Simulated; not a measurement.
# BiKS2, PBE: a self-consistent calculation at fixed positions

Program: an electronic-structure code (development build), plane waves with its own PAW datasets. The cell is a known structure type with other elements put in, at an estimated volume. It was generated, and needn't be a real material.

## Input

Lengths are in Å, energies in eV and positions fractional. Keys for the starting density, mixing and convergence are left out.

```yaml
crystal:
  lattice:
    - [4.141367, 0.0, 0.0]
    - [-2.070683, 3.586533, 0.0]
    - [-2.070683, 1.195508, 7.454833]
  atoms:
    - { symbol: Bi, position: [0.5, 0.5, 0.5] }
    - { symbol: K, position: [0.0, 0.0, 0.0] }
    - { symbol: S, position: [0.23852, 0.76148, 0.71556] }
    - { symbol: S, position: [0.76148, 0.23852, 0.28444] }
kpoints:
  mp_grid: { grid: [5, 5, 3], shift: [0.0, 0.0, 0.5] }
magnetization:
  spin_polarized: false
scf:
  occupations: { method: fermi_dirac, width: 0.0175 }
  lower_state_search: "off"
hamiltonian:
  pseudopotentials: { kind: paw }
  xc: pbe
basis:
  ecutwfc: 420
```

## Result

- Free energy: -15741.6892 eV per cell, -3935.4223 eV per atom (its zero depends on the PAW datasets)
- Energy extrapolated to zero smearing: -15741.6892 eV per cell
- Valence electrons: 36
- k-points at the start of the run: 24
- Spin: not polarised

Electrons near each atom are the smooth valence density's integral over a sphere (radii in Å: Bi 1.40, K 1.40, S 1.32). The spheres may overlap, only waves up to 11 Å⁻¹ are summed, and the values aren't ionic charges.

| Atom | Electrons |
|---|---|
| Bi 1 | 12.57 |
| K 2 | 7.85 |
| S 3 | 5.25 |
| S 4 | 5.25 |

Long-wave Fourier components of the smooth valence density, as the integral over the cell of the density times exp(-iG·r), in electrons:

| h k l | d, Å | Re | Im |
|---|---|---|---|
| 0 0 1 | 7.455 | -7.53 | 0.00 |
| 0 0 2 | 3.727 | 8.85 | 0.00 |
| 0 1 0 | 3.541 | -2.85 | 0.00 |
| 1 0 0 | 3.541 | -2.85 | 0.00 |
| 1 -1 -1 | 3.541 | -2.85 | 0.00 |
| 0 1 1 | 3.415 | 8.05 | 0.00 |
| 1 0 -1 | 3.415 | 8.05 | 0.00 |
| 1 -1 0 | 3.415 | 8.05 | 0.00 |
| 0 1 -1 | 3.019 | 18.1 | 0.00 |
| 1 0 1 | 3.019 | 18.1 | 0.00 |
| 1 -1 -2 | 3.019 | 18.1 | 0.00 |
| 0 1 2 | 2.798 | -0.92 | 0.00 |
| 1 0 -2 | 2.798 | -0.92 | 0.00 |
| 1 -1 1 | 2.798 | -0.92 | 0.00 |

This state isn't known to be the ground state.
